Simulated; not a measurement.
# Sr2GaTaO6, r2SCAN: a self-consistent calculation at fixed positions

Program: an electronic-structure code (development build), plane waves with its own PAW datasets. The cell matches entry 2100516 of the Crystallography Open Database, at 1.030 times its volume per atom.

## Input

Lengths are in Å, energies in eV and positions fractional. Keys for the starting density, mixing and convergence are left out.

```yaml
crystal:
  lattice:
    - [0.0, 5.631529, 0.0]
    - [5.631529, 0.0, 0.0]
    - [2.815765, 2.815765, -3.98719]
  atoms:
    - { symbol: Sr, position: [0.75, 0.25, 0.5] }
    - { symbol: Sr, position: [0.25, 0.75, 0.5] }
    - { symbol: Ga, position: [0.0, 0.0, 0.0] }
    - { symbol: Ta, position: [0.5, 0.5, 0.0] }
    - { symbol: O, position: [0.2499, 0.2499, 0.5002] }
    - { symbol: O, position: [0.7501, 0.7501, 0.4998] }
    - { symbol: O, position: [0.2327, 0.2671, 0.0] }
    - { symbol: O, position: [0.2671, 0.7673, 0.0] }
    - { symbol: O, position: [0.7673, 0.7329, 0.0] }
    - { symbol: O, position: [0.7329, 0.2327, 0.0] }
kpoints:
  mp_grid: { grid: [4, 4, 5], shift: [0.5, 0.5, 0.5] }
magnetization:
  spin_polarized: false
scf:
  occupations: { method: fermi_dirac }
  lower_state_search: "off"
hamiltonian:
  pseudopotentials: { kind: paw }
  xc: r2scan
basis:
  ecutwfc: 500
```

## Result

- Free energy: -24271.1647 eV per cell, -2427.1165 eV per atom (its zero depends on the PAW datasets)
- Energy extrapolated to zero smearing: -24271.1647 eV per cell
- Valence electrons: 82
- k-points at the start of the run: 40
- Spin: not polarised

Electrons near each atom are the smooth valence density's integral over a sphere (radii in Å: Sr 1.40, Ga 1.40, Ta 1.40, O 0.95). The spheres may overlap, only waves up to 11 Å⁻¹ are summed, and the values aren't ionic charges.

| Atom | Electrons |
|---|---|
| Sr 1 | 8.01 |
| Sr 2 | 8.01 |
| Ga 3 | 12.72 |
| Ta 4 | 11.84 |
| O 5 | 5.79 |
| O 6 | 5.79 |
| O 7 | 5.79 |
| O 8 | 5.79 |
| O 9 | 5.79 |
| O 10 | 5.79 |

Long-wave Fourier components of the smooth valence density, as the integral over the cell of the density times exp(-iG·r), in electrons:

| h k l | d, Å | Re | Im |
|---|---|---|---|
| 0 1 0 | 4.600 | 1.54 | 0.00 |
| 0 1 1 | 4.600 | 1.54 | 0.00 |
| 1 0 0 | 4.600 | 1.54 | 0.00 |
| 1 0 1 | 4.600 | 1.54 | 0.00 |
| 0 0 1 | 3.987 | 16.7 | 0.00 |
| 1 1 1 | 3.982 | 16.4 | 0.00 |
| 1 -1 0 | 3.982 | 16.4 | 0.00 |
| 1 1 0 | 2.818 | 14.2 | 0.00 |
| 1 1 2 | 2.818 | 14.2 | 0.00 |
| 1 -1 1 | 2.818 | 14.2 | 0.00 |
| 1 -1 -1 | 2.818 | 14.2 | 0.00 |
| 0 2 1 | 2.816 | 14.8 | 0.00 |
| 2 0 1 | 2.816 | 14.8 | 0.00 |
| 0 1 2 | 2.404 | 3.14 | 0.00 |

This state isn't known to be the ground state.
